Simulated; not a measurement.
# SrAu2Ge2, PBE: a self-consistent calculation at fixed positions

Program: an electronic-structure code (development build), plane waves with its own PAW datasets. The cell is a slab in vacuum. It was generated, and needn't be a real material.

## Input

Lengths are in Å, energies in eV and positions fractional. Keys for the starting density, mixing and convergence are left out.

```yaml
crystal:
  lattice:
    - [4.476225, 0.0, 0.0]
    - [0.08855, -4.425948, 0.0]
    - [0.0, 0.0, 13.599056]
  atoms:
    - { symbol: Sr, position: [0.14339, 0.946248, 0.052339] }
    - { symbol: Au, position: [0.645378, 0.067055, 0.216473] }
    - { symbol: Au, position: [0.054249, 0.501317, 0.212921] }
    - { symbol: Ge, position: [0.554261, 0.529276, 0.138712] }
    - { symbol: Ge, position: [0.081487, 0.059252, 0.340889] }
kpoints:
  mp_grid: { grid: [4, 4, 1], shift: [0.0, 0.5, 0.0] }
magnetization:
  spin_polarized: false
scf:
  occupations: { method: fermi_dirac }
  lower_state_search: "off"
hamiltonian:
  pseudopotentials: { kind: paw }
  xc: pbe
basis:
  ecutwfc: 420
```

## Result

- Free energy: -38431.7630 eV per cell, -7686.3526 eV per atom (its zero depends on the PAW datasets)
- Energy extrapolated to zero smearing: -38431.6867 eV per cell
- Valence electrons: 76
- k-points at the start of the run: 8
- Spin: not polarised

Electrons near each atom are the smooth valence density's integral over a sphere (radii in Å: Sr 1.40, Au 1.40, Ge 1.40). The spheres may overlap, only waves up to 11 Å⁻¹ are summed, and the values aren't ionic charges.

| Atom | Electrons |
|---|---|
| Sr 1 | 8.08 |
| Au 2 | 18.06 |
| Au 3 | 18.06 |
| Ge 4 | 13.37 |
| Ge 5 | 12.61 |

Long-wave Fourier components of the smooth valence density, as its integral over the cell times exp(-iG·r), in electrons:

| h k l | d, Å | Re | Im |
|---|---|---|---|
| 0 0 1 | 13.599 | 18.5 | -61.3 |
| 0 0 2 | 6.800 | -32.0 | -20.9 |
| 0 0 3 | 4.533 | -13.7 | 10.5 |
| 1 0 0 | 4.475 | 8.09 | -0.04 |
| 0 1 0 | 4.426 | 4.09 | -5.85 |
| 1 0 1 | 4.251 | -4.02 | -4.02 |
| 1 0 -1 | 4.251 | -10.4 | 8.14 |
| 0 1 1 | 4.209 | -14.7 | 3.21 |
| 0 1 -1 | 4.209 | -0.98 | 5.38 |
| 1 0 2 | 3.738 | 4.57 | 6.07 |
| 1 0 -2 | 3.738 | -11.2 | -21.7 |
| 0 1 2 | 3.709 | 7.10 | 24.9 |
| 0 1 -2 | 3.709 | -1.75 | -9.31 |
| 0 0 4 | 3.400 | 1.00 | 10.4 |

This state isn't known to be the ground state.
